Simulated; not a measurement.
# C4N8Hg4, a composed functional: a self-consistent calculation at fixed positions

Program: an electronic-structure code (development build), plane waves with its own PAW datasets. The cell matches entry 4344236 of the Crystallography Open Database, at 0.971 times its volume per atom.

## Input

Lengths are in Å, energies in eV and positions fractional. Keys for the starting density, mixing and convergence are left out.

```yaml
crystal:
  lattice:
    - [6.785874, 0.0, 0.0]
    - [0.0, 6.91224, 0.0]
    - [-2.166932, 0.0, 5.052896]
  atoms:
    - { symbol: C, position: [0.2313, 0.1197, 0.4342] }
    - { symbol: C, position: [0.2687, 0.6197, 0.5658] }
    - { symbol: C, position: [0.7687, 0.8803, 0.5658] }
    - { symbol: C, position: [0.7313, 0.3803, 0.4342] }
    - { symbol: "N", position: [0.218, 0.1267, 0.1846] }
    - { symbol: "N", position: [0.282, 0.6267, 0.8154] }
    - { symbol: "N", position: [0.782, 0.8733, 0.8154] }
    - { symbol: "N", position: [0.718, 0.3733, 0.1846] }
    - { symbol: "N", position: [0.2996, 0.122, 0.6536] }
    - { symbol: "N", position: [0.2004, 0.622, 0.3464] }
    - { symbol: "N", position: [0.7004, 0.878, 0.3464] }
    - { symbol: "N", position: [0.7996, 0.378, 0.6536] }
    - { symbol: Hg, position: [0.7578, 0.1338, 0.9949] }
    - { symbol: Hg, position: [0.7422, 0.6338, 0.0051] }
    - { symbol: Hg, position: [0.2422, 0.8662, 0.0051] }
    - { symbol: Hg, position: [0.2578, 0.3662, 0.9949] }
kpoints:
  mp_grid: { grid: [3, 3, 4], shift: [0.0, 0.0, 0.0] }
magnetization:
  spin_polarized: false
scf:
  occupations: { method: gaussian, width: 0.0155 }
  lower_state_search: "off"
hamiltonian:
  pseudopotentials: { kind: paw }
  xc:
    exchange: { pbe: { weight: 1.0, kappa: 1.134, mu: 0.2143 } }
    correlation: lda
basis:
  ecutwfc: 420
```

## Result

- Free energy: -59774.8710 eV per cell, -3735.9294 eV per atom (its zero depends on the PAW datasets)
- Energy extrapolated to zero smearing: -59774.8710 eV per cell
- Valence electrons: 136
- k-points at the start of the run: 14
- Spin: not polarised

Electrons near each atom are the smooth valence density's integral over a sphere (radii in Å: C 1.06, N 1.02, Hg 1.40). The spheres may overlap, only waves up to 11 Å⁻¹ are summed, and the values aren't ionic charges.

| Atom | Electrons |
|---|---|
| C 1 | 5.38 |
| C 2 | 5.38 |
| C 3 | 5.38 |
| C 4 | 5.38 |
| N 5 | 5.28 |
| N 6 | 5.28 |
| N 7 | 5.28 |
| N 8 | 5.28 |
| N 9 | 5.52 |
| N 10 | 5.52 |
| N 11 | 5.52 |
| N 12 | 5.52 |
| Hg 13 | 18.70 |
| Hg 14 | 18.70 |
| Hg 15 | 18.70 |
| Hg 16 | 18.70 |

Long-wave Fourier components of the smooth valence density, as its integral over the cell times exp(-iG·r), in electrons:

| h k l | d, Å | Re | Im |
|---|---|---|---|
| 0 0 1 | 5.053 | 51.9 | 0.00 |
| 1 1 0 | 4.630 | 1.66 | 0.00 |
| 1 -1 0 | 4.630 | 1.66 | 0.00 |
| 0 1 1 | 4.079 | -2.90 | 0.00 |
| 0 1 -1 | 4.079 | 2.90 | 0.00 |
| 1 1 -1 | 4.056 | 9.59 | 0.00 |
| 1 -1 -1 | 4.056 | 9.59 | 0.00 |
| 0 2 0 | 3.456 | -5.15 | 0.00 |
| 2 0 -1 | 3.297 | -30.0 | 0.00 |
| 2 0 0 | 3.118 | -84.4 | 0.00 |
| 1 2 0 | 3.023 | 14.3 | 0.00 |
| 1 -2 0 | 3.023 | -14.3 | 0.00 |
| 1 1 1 | 3.004 | -0.68 | 0.00 |
| 1 -1 1 | 3.004 | -0.68 | 0.00 |

This state isn't known to be the ground state.
